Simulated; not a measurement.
# K4O6Pb4, r2SCAN: a self-consistent calculation at fixed positions

Program: an electronic-structure code (development build), plane waves with its own PAW datasets. The cell is strained, with displaced atoms. It was generated, and needn't be a real material.

## Input

Lengths are in Å, energies in eV and positions fractional. Keys for the starting density, mixing and convergence are left out.

```yaml
crystal:
  lattice:
    - [-4.171009, 4.167431, 4.172141]
    - [4.167978, -4.188941, 4.190621]
    - [4.177526, 4.195458, -4.193651]
  atoms:
    - { symbol: K, position: [0.046848, 0.012961, 0.025338] }
    - { symbol: K, position: [0.521077, 0.044357, 0.439257] }
    - { symbol: K, position: [0.489248, 0.500028, 0.994496] }
    - { symbol: K, position: [0.957525, 0.457766, 0.478813] }
    - { symbol: O, position: [0.279272, 0.587465, 0.338136] }
    - { symbol: O, position: [0.706102, 0.936875, 0.198453] }
    - { symbol: O, position: [0.335637, 0.325561, 0.575596] }
    - { symbol: O, position: [0.176167, 0.736889, 0.975561] }
    - { symbol: O, position: [0.553034, 0.319886, 0.288099] }
    - { symbol: O, position: [0.93974, 0.217143, 0.756455] }
    - { symbol: Pb, position: [0.486536, 0.531249, 0.508376] }
    - { symbol: Pb, position: [0.513822, 0.038304, 0.998896] }
    - { symbol: Pb, position: [0.946561, 0.509035, 0.976165] }
    - { symbol: Pb, position: [0.037739, 0.987984, 0.54414] }
kpoints:
  mp_grid: { grid: [3, 3, 3], shift: [0.0, 0.5, 0.5] }
magnetization:
  spin_polarized: false
scf:
  occupations: { method: gaussian, width: 0.0156 }
  lower_state_search: "off"
hamiltonian:
  pseudopotentials: { kind: paw }
  xc: r2scan
basis:
  ecutwfc: 500
```

## Result

- Free energy: -57263.8691 eV per cell, -4090.2764 eV per atom (its zero depends on the PAW datasets)
- Energy extrapolated to zero smearing: -57263.8691 eV per cell
- Valence electrons: 128
- k-points at the start of the run: 14
- Spin: not polarised

Electrons near each atom are the smooth valence density's integral over a sphere (radii in Å: K 1.40, O 0.95, Pb 1.40). The spheres may overlap, only waves up to 11 Å⁻¹ are summed, and the values aren't ionic charges.

| Atom | Electrons |
|---|---|
| K 1 | 7.90 |
| K 2 | 7.93 |
| K 3 | 7.91 |
| K 4 | 7.90 |
| O 5 | 5.73 |
| O 6 | 5.58 |
| O 7 | 5.76 |
| O 8 | 5.72 |
| O 9 | 5.70 |
| O 10 | 5.61 |
| Pb 11 | 12.88 |
| Pb 12 | 12.01 |
| Pb 13 | 12.28 |
| Pb 14 | 11.82 |

Long-wave Fourier components of the smooth valence density, as the integral over the cell of the density times exp(-iG·r), in electrons:

| h k l | d, Å | Re | Im |
|---|---|---|---|
| 0 1 -1 | 5.929 | 2.04 | 9.21 |
| 0 0 1 | 5.912 | -0.98 | -5.75 |
| 1 0 -1 | 5.909 | 2.52 | -9.93 |
| 0 1 0 | 5.905 | -4.30 | -8.45 |
| 1 -1 0 | 5.903 | -1.46 | -0.08 |
| 1 0 0 | 5.898 | -4.66 | -4.66 |
| 1 -1 1 | 4.181 | -20.5 | -0.81 |
| 1 1 -1 | 4.181 | -24.7 | -3.74 |
| 1 -1 -1 | 4.173 | -20.4 | -11.6 |
| 0 1 -2 | 3.421 | -3.29 | 17.1 |
| 1 1 -2 | 3.421 | 0.90 | 0.47 |
| 0 2 -1 | 3.417 | -2.47 | 2.23 |
| 1 -2 1 | 3.417 | -2.55 | -0.20 |
| 1 0 -2 | 3.415 | -0.62 | -5.64 |

This state isn't known to be the ground state.
